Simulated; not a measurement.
# Ca2H2I2, r2SCAN: a self-consistent calculation at fixed positions

Program: an electronic-structure code (development build), plane waves with its own PAW datasets. The cell is a known structure type with other elements put in, at an estimated volume. It was generated, and needn't be a real material.

## Input

Lengths are in Å, energies in eV and positions fractional. Keys for the starting density, mixing and convergence are left out.

```yaml
crystal:
  lattice:
    - [4.065003, 0.0, 0.0]
    - [0.0, 4.065003, 0.0]
    - [0.0, 0.0, 8.335469]
  atoms:
    - { symbol: Ca, position: [0.0, 0.5, 0.14] }
    - { symbol: Ca, position: [0.5, 0.0, 0.86] }
    - { symbol: H, position: [0.0, 0.0, 0.0] }
    - { symbol: H, position: [0.5, 0.5, 0.0] }
    - { symbol: I, position: [0.0, 0.5, 0.67] }
    - { symbol: I, position: [0.5, 0.0, 0.33] }
kpoints:
  mp_grid: { grid: [5, 5, 2], shift: [0.0, 0.0, 0.5] }
magnetization:
  spin_polarized: false
scf:
  occupations: { method: gaussian, width: 0.015 }
  lower_state_search: "off"
hamiltonian:
  pseudopotentials: { kind: paw }
  xc: r2scan
basis:
  ecutwfc: 500
```

## Result

- Free energy: -18738.9443 eV per cell, -3123.1574 eV per atom (its zero depends on the PAW datasets)
- Energy extrapolated to zero smearing: -18738.9443 eV per cell
- Valence electrons: 56
- k-points at the start of the run: 6
- Spin: not polarised

Electrons near each atom are the smooth valence density's integral over a sphere (radii in Å: Ca 1.40, H 0.66, I 1.40). The spheres may overlap, only waves up to 11 Å⁻¹ are summed, and the values aren't ionic charges.

| Atom | Electrons |
|---|---|
| Ca 1 | 8.36 |
| Ca 2 | 8.36 |
| H 3 | 0.68 |
| H 4 | 0.68 |
| I 5 | 15.16 |
| I 6 | 15.16 |

Long-wave Fourier components of the smooth valence density, as its integral over the cell times exp(-iG·r), in electrons:

| h k l | d, Å | Re | Im |
|---|---|---|---|
| 0 0 1 | 8.335 | -1.76 | 0.00 |
| 0 0 2 | 4.168 | -14.4 | 0.00 |
| 0 1 1 | 3.654 | 0.00 | -10.8 |
| 0 1 -1 | 3.654 | 0.00 | 10.8 |
| 1 0 1 | 3.654 | 0.00 | 10.8 |
| 1 0 -1 | 3.654 | 0.00 | -10.8 |
| 0 1 2 | 2.910 | 0.00 | 27.4 |
| 0 1 -2 | 2.910 | 0.00 | -27.4 |
| 1 0 2 | 2.910 | 0.00 | -27.4 |
| 1 0 -2 | 2.910 | 0.00 | 27.4 |
| 1 1 0 | 2.874 | -28.6 | 0.00 |
| 1 -1 0 | 2.874 | -28.6 | 0.00 |
| 0 0 3 | 2.779 | 11.1 | 0.00 |
| 1 1 1 | 2.717 | 3.83 | 0.00 |

This state isn't known to be the ground state.
